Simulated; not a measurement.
# O6V2B2, r2SCAN +U: a self-consistent calculation at fixed positions

Program: an electronic-structure code (development build), plane waves with its own PAW datasets. The cell is strained, with displaced atoms. It was generated, and needn't be a real material. It carries a charge of +2 e.

## Input

Lengths are in Å, energies in eV and positions fractional. Keys for the starting density, mixing and convergence are left out.

```yaml
crystal:
  lattice:
    - [2.23782, 3.922597, 0.040506]
    - [-2.308995, 3.96369, 0.032889]
    - [-2.277298, 1.379279, 4.647442]
  atoms:
    - { symbol: O, position: [0.949545, 0.506093, 0.748683] }
    - { symbol: O, position: [0.541305, 0.206836, 0.745921] }
    - { symbol: O, position: [0.259756, 0.800181, 0.757853] }
    - { symbol: O, position: [0.056915, 0.482108, 0.258472] }
    - { symbol: O, position: [0.435652, 0.804805, 0.252478] }
    - { symbol: O, position: [0.726393, 0.211401, 0.252159] }
    - { symbol: V, position: [0.00419, 0.988408, 0.002531] }
    - { symbol: V, position: [0.49083, 0.011219, 0.494413] }
    - { symbol: B, position: [0.247139, 0.492769, 0.762654] }
    - { symbol: B, position: [0.728311, 0.503425, 0.248856] }
  symmetry: { detect: false, time_reversal: true }
kpoints:
  mp_grid: { grid: [5, 5, 4], shift: [0.0, 0.0, 0.0] }
magnetization:
  spin_polarized: true
scf:
  occupations: { method: fermi_dirac, width: 0.0448 }
  lower_state_search: "off"
hamiltonian:
  pseudopotentials: { kind: paw }
  xc: r2scan
  hubbard: { projectors: atomic, sites: [{ species: V, l: d, u_eff: 4.42 }] }
total_charge: 2
basis:
  ecutwfc: 500
```

## Result

- Free energy: -9582.3523 eV per cell, -958.2352 eV per atom (its zero depends on the PAW datasets)
- Energy extrapolated to zero smearing: -9582.3523 eV per cell
- Valence electrons: 66
- k-points at the start of the run: 51
- Spin: collinear
- Total spin moment of the cell: about 2.0 μB

Electrons near each atom are the smooth valence density's integral over a sphere (radii in Å: O 0.95, V 1.40, B 1.15). The spheres may overlap, only waves up to 11 Å⁻¹ are summed, and the values aren't ionic charges. The spin moments are the program's own, from other spheres that don't overlap.

| Atom | Electrons | Spin moment, μB |
|---|---|---|
| O 1 | 5.94 | -0.04 |
| O 2 | 5.90 | -0.05 |
| O 3 | 5.88 | -0.05 |
| O 4 | 5.87 | -0.05 |
| O 5 | 5.92 | -0.05 |
| O 6 | 5.95 | -0.04 |
| V 7 | 12.40 | 0.95 |
| V 8 | 12.79 | 0.88 |
| B 9 | 5.33 | 0.00 |
| B 10 | 5.18 | 0.00 |

Long-wave Fourier components of the smooth valence density, as the integral over the cell of the density times exp(-iG·r), in electrons:

| h k l | d, Å | Re | Im |
|---|---|---|---|
| 0 0 1 | 4.638 | -0.22 | -0.48 |
| 0 1 1 | 3.824 | -0.57 | 1.20 |
| 1 0 0 | 3.775 | -1.19 | -1.73 |
| 1 1 0 | 3.774 | -0.13 | 0.48 |
| 1 1 1 | 3.458 | 11.7 | -0.24 |
| 0 1 0 | 3.438 | 10.7 | -0.60 |
| 1 0 -1 | 3.389 | 11.3 | -0.71 |
| 0 1 2 | 2.625 | 19.1 | 0.48 |
| 1 0 1 | 2.615 | 18.9 | 0.50 |
| 1 1 -1 | 2.584 | 19.4 | 0.41 |
| 0 0 2 | 2.319 | -10.2 | 1.08 |
| 1 1 2 | 2.294 | 0.30 | -0.11 |
| 1 2 1 | 2.293 | 4.81 | 0.76 |
| 1 -1 -1 | 2.273 | 4.30 | -0.47 |

This state isn't known to be the ground state.
